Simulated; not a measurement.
# SbNiTb, PBE +U: a self-consistent calculation at fixed positions

Program: an electronic-structure code (development build), plane waves with its own PAW datasets. The cell matches entry 1537829 of the Crystallography Open Database, at 0.973 times its volume per atom.

## Input

Lengths are in Å, energies in eV and positions fractional. Keys for the starting density, mixing and convergence are left out.

```yaml
crystal:
  lattice:
    - [0.0, 3.13470704, 3.13470704]
    - [3.13470704, 0.0, 3.13470704]
    - [3.13470704, 3.13470704, 0.0]
  atoms:
    - { symbol: Sb, position: [0.0, 0.0, 0.0] }
    - { symbol: Ni, position: [0.25, 0.25, 0.25], spin: 2.0 }
    - { symbol: Tb, position: [0.5, 0.5, 0.5], spin: -6.0 }
kpoints:
  mp_grid: { grid: [5, 5, 5], shift: [0.0, 0.0, 0.0] }
magnetization:
  spin_polarized: true
scf:
  occupations: { method: fermi_dirac, width: 0.0105 }
hamiltonian:
  pseudopotentials: { kind: paw }
  xc: pbe
  hubbard:
    projectors: all-electron-ortho-atomic
    sites:
      - { species: Ni, l: d, u_eff: 6.25 }
      - { species: Tb, l: f, u_eff: 6.82 }
basis:
  ecutwfc: 420
```

## Result

- Free energy: -22267.4041 eV per cell, -7422.4680 eV per atom (its zero depends on the PAW datasets)
- Energy extrapolated to zero smearing: -22267.4039 eV per cell
- Valence electrons: 52
- k-points at the start of the run: 63 (the crystal's symmetry wasn't imposed)
- Spin: collinear
- Total spin moment of the cell: about -6.1 μB

Electrons near each atom are the smooth valence density's integral over a sphere (radii in Å: Sb 1.40, Ni 1.38, Tb 1.40). The spheres may overlap, only waves up to 11 Å⁻¹ are summed, and the values aren't ionic charges. The spin moments are the program's own, from other spheres that don't overlap.

| Atom | Electrons | Spin moment, μB |
|---|---|---|
| Sb 1 | 13.32 | 0.04 |
| Ni 2 | 18.00 | 0.07 |
| Tb 3 | 16.86 | -6.03 |

Long-wave Fourier components of the smooth valence density, as its integral over the cell times exp(-iG·r), in electrons:

| h k l | d, Å | Re | Im |
|---|---|---|---|
| 0 1 0 | 3.620 | -2.84 | -14.9 |
| 1 0 0 | 3.620 | -2.84 | -14.9 |
| 0 0 1 | 3.620 | -2.84 | -14.9 |
| 1 1 1 | 3.620 | -2.84 | 14.9 |
| 0 1 1 | 3.135 | 7.04 | 0.00 |
| 1 0 1 | 3.135 | 7.04 | 0.00 |
| 1 1 0 | 3.135 | 7.04 | 0.00 |
| 0 1 -1 | 2.217 | 26.6 | 0.00 |
| 1 0 -1 | 2.217 | 26.6 | 0.00 |
| 1 1 2 | 2.217 | 26.6 | 0.00 |
| 1 2 1 | 2.217 | 26.6 | 0.00 |
| 1 -1 0 | 2.217 | 26.6 | 0.00 |
| 2 1 1 | 2.217 | 26.6 | 0.00 |
| 0 2 1 | 1.890 | -1.58 | 9.99 |

This state isn't known to be the ground state. An open f shell has many self-consistent states, and a run often ends in a higher one.
